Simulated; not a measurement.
# Br6B2, a composed functional: a self-consistent calculation at fixed positions

Program: an electronic-structure code (development build), plane waves with its own PAW datasets. The cell is a known structure type with other elements put in, at an estimated volume. It was generated, and needn't be a real material.

## Input

Lengths are in Å, energies in eV and positions fractional. Keys for the starting density, mixing and convergence are left out.

```yaml
crystal:
  lattice:
    - [3.198475, 5.539916, 0.0]
    - [-3.198475, 5.539916, 0.0]
    - [0.0, 0.0, 6.891451]
  atoms:
    - { symbol: Br, position: [0.0455, 0.3308, 0.25] }
    - { symbol: Br, position: [0.6692, 0.3763, 0.75] }
    - { symbol: Br, position: [0.6237, 0.0455, 0.25] }
    - { symbol: Br, position: [0.9545, 0.6692, 0.75] }
    - { symbol: Br, position: [0.3308, 0.6237, 0.25] }
    - { symbol: Br, position: [0.3763, 0.9545, 0.75] }
    - { symbol: B, position: [0.3333, 0.3334, 0.25] }
    - { symbol: B, position: [0.6666, 0.6667, 0.75] }
kpoints:
  mp_grid: { grid: [2, 2, 2], shift: [0, 0, 0] }
magnetization:
  spin_polarized: false
scf:
  occupations: { method: fermi_dirac }
hamiltonian:
  pseudopotentials: { kind: paw }
  xc:
    exchange: pbe
    correlation: pbe
    exx: { coeff: 0.26, omega: 0.213 }
basis:
  ecutwfc: 420
```

## Result

The hybrid ran on the mesh above. Its free energy and density were then corrected to a 3×3×3 mesh, by adding the change that a PBE run showed between the two meshes.

- Free energy: -17026.7216 eV per cell, -2128.3402 eV per atom (its zero depends on the PAW datasets)
- Valence electrons: 48
- k-points at the start of the run: 8
- Spin: not polarised

Electrons near each atom are the smooth valence density's integral over a sphere (radii in Å: Br 1.40, B 1.15). The spheres may overlap, only waves up to 11 Å⁻¹ are summed, and the values aren't ionic charges.

| Atom | Electrons |
|---|---|
| Br 1 | 6.27 |
| Br 2 | 6.27 |
| Br 3 | 6.27 |
| Br 4 | 6.27 |
| Br 5 | 6.27 |
| Br 6 | 6.27 |
| B 7 | 3.32 |
| B 8 | 3.32 |

Long-wave Fourier components of the smooth valence density, as its integral over the cell times exp(-iG·r), in electrons:

| h k l | d, Å | Re | Im |
|---|---|---|---|
| 1 0 0 | 5.540 | -4.79 | 0.00 |
| 0 1 0 | 5.540 | -4.79 | 0.00 |
| 1 1 0 | 5.540 | -4.79 | 0.00 |
| 1 0 1 | 4.318 | -7.42 | 0.00 |
| 1 0 -1 | 4.318 | 7.42 | 0.00 |
| 0 1 1 | 4.318 | -7.42 | 0.00 |
| 0 1 -1 | 4.318 | 7.42 | 0.00 |
| 1 1 1 | 4.318 | 7.42 | 0.00 |
| 1 1 -1 | 4.318 | -7.42 | 0.00 |
| 0 0 2 | 3.446 | -24.2 | 0.00 |
| 1 -1 0 | 3.199 | -6.01 | 0.00 |
| 2 1 0 | 3.199 | -6.01 | 0.00 |
| 1 2 0 | 3.199 | -6.01 | 0.00 |
| 0 1 2 | 2.926 | 2.59 | 0.00 |

This state isn't known to be the ground state.
